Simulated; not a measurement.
# Be2F, r2SCAN: a self-consistent calculation at fixed positions

Program: an electronic-structure code (development build), plane waves with its own PAW datasets. The cell is a known structure type with other elements put in, then strained and with its atoms displaced. It was generated, and needn't be a real material.

## Input

Lengths are in Å, energies in eV and positions fractional. Keys for the starting density, mixing and convergence are left out.

```yaml
crystal:
  lattice:
    - [0.002213, 2.186512, 2.200294]
    - [2.194991, 0.001781, 2.200725]
    - [2.196225, 2.188177, 0.000547]
  atoms:
    - { symbol: Be, position: [0.301417, 0.242458, 0.252429] }
    - { symbol: Be, position: [0.738781, 0.738072, 0.808649] }
    - { symbol: F, position: [0.96289, 0.018527, 0.004885] }
kpoints:
  mp_grid: { grid: [7, 7, 7], shift: [0.5, 0.0, 0.5] }
magnetization:
  spin_polarized: false
scf:
  occupations: { method: cold, width: 0.0679 }
  lower_state_search: "off"
hamiltonian:
  pseudopotentials: { kind: paw }
  xc: r2scan
basis:
  ecutwfc: 500
```

## Result

- Free energy: -989.8840 eV per cell, -329.9613 eV per atom (its zero depends on the PAW datasets)
- Energy extrapolated to zero smearing: -989.8838 eV per cell
- Valence electrons: 11
- k-points at the start of the run: 172
- Spin: not polarised

Electrons near each atom are the smooth valence density's integral over a sphere (radii in Å: Be 1.31, F 0.96). The spheres may overlap, only waves up to 11 Å⁻¹ are summed, and the values aren't ionic charges.

| Atom | Electrons |
|---|---|
| Be 1 | 2.89 |
| Be 2 | 2.74 |
| F 3 | 6.89 |

Long-wave Fourier components of the smooth valence density, as its integral over the cell times exp(-iG·r), in electrons:

| h k l | d, Å | Re | Im |
|---|---|---|---|
| 1 1 1 | 2.535 | 4.69 | 0.39 |
| 0 0 1 | 2.534 | 4.83 | -0.18 |
| 0 1 0 | 2.532 | 4.65 | -0.54 |
| 1 0 0 | 2.531 | 4.38 | 1.08 |
| 1 1 0 | 2.200 | 4.16 | 0.53 |
| 0 1 1 | 2.195 | 4.14 | -0.62 |
| 1 0 1 | 2.187 | 4.10 | 0.94 |
| 1 2 1 | 1.554 | 2.77 | -0.06 |
| 1 0 -1 | 1.553 | 2.68 | 0.74 |
| 2 1 1 | 1.551 | 2.62 | 0.96 |
| 0 1 -1 | 1.551 | 2.76 | -0.28 |
| 1 1 2 | 1.550 | 2.76 | 0.22 |
| 1 -1 0 | 1.548 | 2.59 | 1.01 |
| 2 2 1 | 1.326 | 2.13 | 0.42 |

This state isn't known to be the ground state.
